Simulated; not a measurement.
# Cr5Se, PBE with spin-orbit coupling: a self-consistent calculation at fixed positions

Program: an electronic-structure code (development build), plane waves with its own PAW datasets. The cell is a known structure type with other elements put in, at an estimated volume. It was generated, and needn't be a real material.

## Input

Lengths are in Å, energies in eV and positions fractional. Keys for the starting density, mixing and convergence are left out.

```yaml
crystal:
  lattice:
    - [2.456667, 4.255067, 0.0]
    - [-2.456667, 4.255067, 0.0]
    - [0.0, 0.0, 4.111157]
  atoms:
    - { symbol: Cr, position: [0.3333, 0.3334, 0.0] }
    - { symbol: Cr, position: [0.6666, 0.6667, 0.0] }
    - { symbol: Cr, position: [0.5, 0.5, 0.5] }
    - { symbol: Cr, position: [0.5, 0.0, 0.5] }
    - { symbol: Cr, position: [0.0, 0.5, 0.5] }
    - { symbol: Se, position: [0.0, 0.0, 0.0] }
kpoints:
  mp_grid: { grid: [4, 4, 5], shift: [0.0, 0.0, 0.0] }
magnetization:
  noncollinear: true
  spin_orbit: true
scf:
  occupations: { method: fermi_dirac, width: 0.0154 }
hamiltonian:
  pseudopotentials: { kind: paw_fr }
  xc: pbe
total_charge: 1
basis:
  ecutwfc: 420
```

## Result

- Free energy: -22369.9941 eV per cell, -3728.3323 eV per atom (its zero depends on the PAW datasets)
- Energy extrapolated to zero smearing: -22369.9912 eV per cell
- Valence electrons: 85
- k-points at the start of the run: 21
- Spin: spinor wavefunctions, with every site's spin moment under 0.01 μB

Electrons near each atom are the smooth valence density's integral over a sphere (radii in Å: Cr 1.40, Se 1.40). The spheres may overlap, only waves up to 11 Å⁻¹ are summed, and the values aren't ionic charges.

| Atom | Electrons |
|---|---|
| Cr 1 | 13.53 |
| Cr 2 | 13.53 |
| Cr 3 | 13.65 |
| Cr 4 | 13.65 |
| Cr 5 | 13.65 |
| Se 6 | 14.67 |

Long-wave Fourier components of the smooth valence density, as its integral over the cell times exp(-iG·r), in electrons:

| h k l | d, Å | Re | Im |
|---|---|---|---|
| 0 1 0 | 4.255 | -9.68 | 0.00 |
| 1 0 0 | 4.255 | -9.68 | 0.00 |
| 1 1 0 | 4.255 | -9.68 | 0.00 |
| 0 0 1 | 4.111 | 1.55 | 0.00 |
| 0 1 1 | 2.957 | 10.7 | 0.00 |
| 0 1 -1 | 2.957 | 10.7 | 0.00 |
| 1 0 1 | 2.957 | 10.7 | 0.00 |
| 1 0 -1 | 2.957 | 10.7 | 0.00 |
| 1 1 1 | 2.957 | 10.7 | 0.00 |
| 1 1 -1 | 2.957 | 10.7 | 0.00 |
| 1 -1 0 | 2.457 | 17.6 | 0.01 |
| 1 2 0 | 2.457 | 17.6 | -0.01 |
| 2 1 0 | 2.457 | 17.6 | 0.01 |
| 0 2 0 | 2.127 | 22.3 | 0.00 |

This state isn't known to be the ground state.
